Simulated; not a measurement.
# TbSe, HSE06: a self-consistent calculation at fixed positions

Program: an electronic-structure code (development build), plane waves with its own PAW datasets. The cell is a known structure type with other elements put in, at an estimated volume. It was generated, and needn't be a real material.

## Input

Lengths are in Å, energies in eV and positions fractional. Keys for the starting density, mixing and convergence are left out.

```yaml
crystal:
  lattice:
    - [0.0, 2.843189, 2.843189]
    - [2.843189, 0.0, 2.843189]
    - [2.843189, 2.843189, 0.0]
  atoms:
    - { symbol: Tb, position: [0.0, 0.0, 0.0], spin: 6.0 }
    - { symbol: Se, position: [0.5, 0.5, 0.5] }
kpoints:
  mp_grid: { grid: [3, 3, 3], shift: [0, 0, 0] }
magnetization:
  spin_polarized: true
scf:
  occupations: { method: fermi_dirac }
hamiltonian:
  pseudopotentials: { kind: paw }
  xc: hse06
basis:
  ecutwfc: 420
```

## Result

The hybrid ran on the mesh above. Its free energy and density were then corrected to a 6×6×6 mesh, by adding the change that a PBE run showed between the two meshes.

- Free energy: -15419.7392 eV per cell, -7709.8696 eV per atom (its zero depends on the PAW datasets)
- Valence electrons: 35
- Spin: collinear
- Total spin moment of the cell: about 6.6 μB

Electrons near each atom are the smooth valence density's integral over a sphere (radii in Å: Tb 1.40, Se 1.40). The spheres may overlap, only waves up to 11 Å⁻¹ are summed, and the values aren't ionic charges. The spin moments are the program's own, from other spheres that don't overlap.

| Atom | Electrons | Spin moment, μB |
|---|---|---|
| Tb 1 | 16.69 | 6.17 |
| Se 2 | 15.30 | 0.00 |

Long-wave Fourier components of the smooth valence density, as its integral over the cell times exp(-iG·r), in electrons:

| h k l | d, Å | Re | Im |
|---|---|---|---|
| 0 0 1 | 3.283 | 0.69 | 0.00 |
| 0 1 0 | 3.283 | 0.70 | 0.00 |
| 1 0 0 | 3.283 | 0.70 | 0.00 |
| 1 1 1 | 3.283 | 0.69 | 0.00 |
| 0 1 1 | 2.843 | 21.5 | 0.00 |
| 1 0 1 | 2.843 | 21.5 | 0.00 |
| 1 1 0 | 2.843 | 21.5 | 0.00 |
| 1 2 1 | 2.010 | 15.4 | 0.00 |
| 2 1 1 | 2.010 | 15.4 | 0.00 |
| 0 1 -1 | 2.010 | 15.4 | 0.00 |
| 1 0 -1 | 2.010 | 15.4 | 0.00 |
| 1 1 2 | 2.010 | 15.4 | 0.00 |
| 1 -1 0 | 2.010 | 15.4 | 0.00 |
| 0 1 2 | 1.714 | -0.56 | 0.00 |

This state isn't known to be the ground state. A hybrid can settle in a wrong state on a partly filled d or f shell, so these values are doubtful.
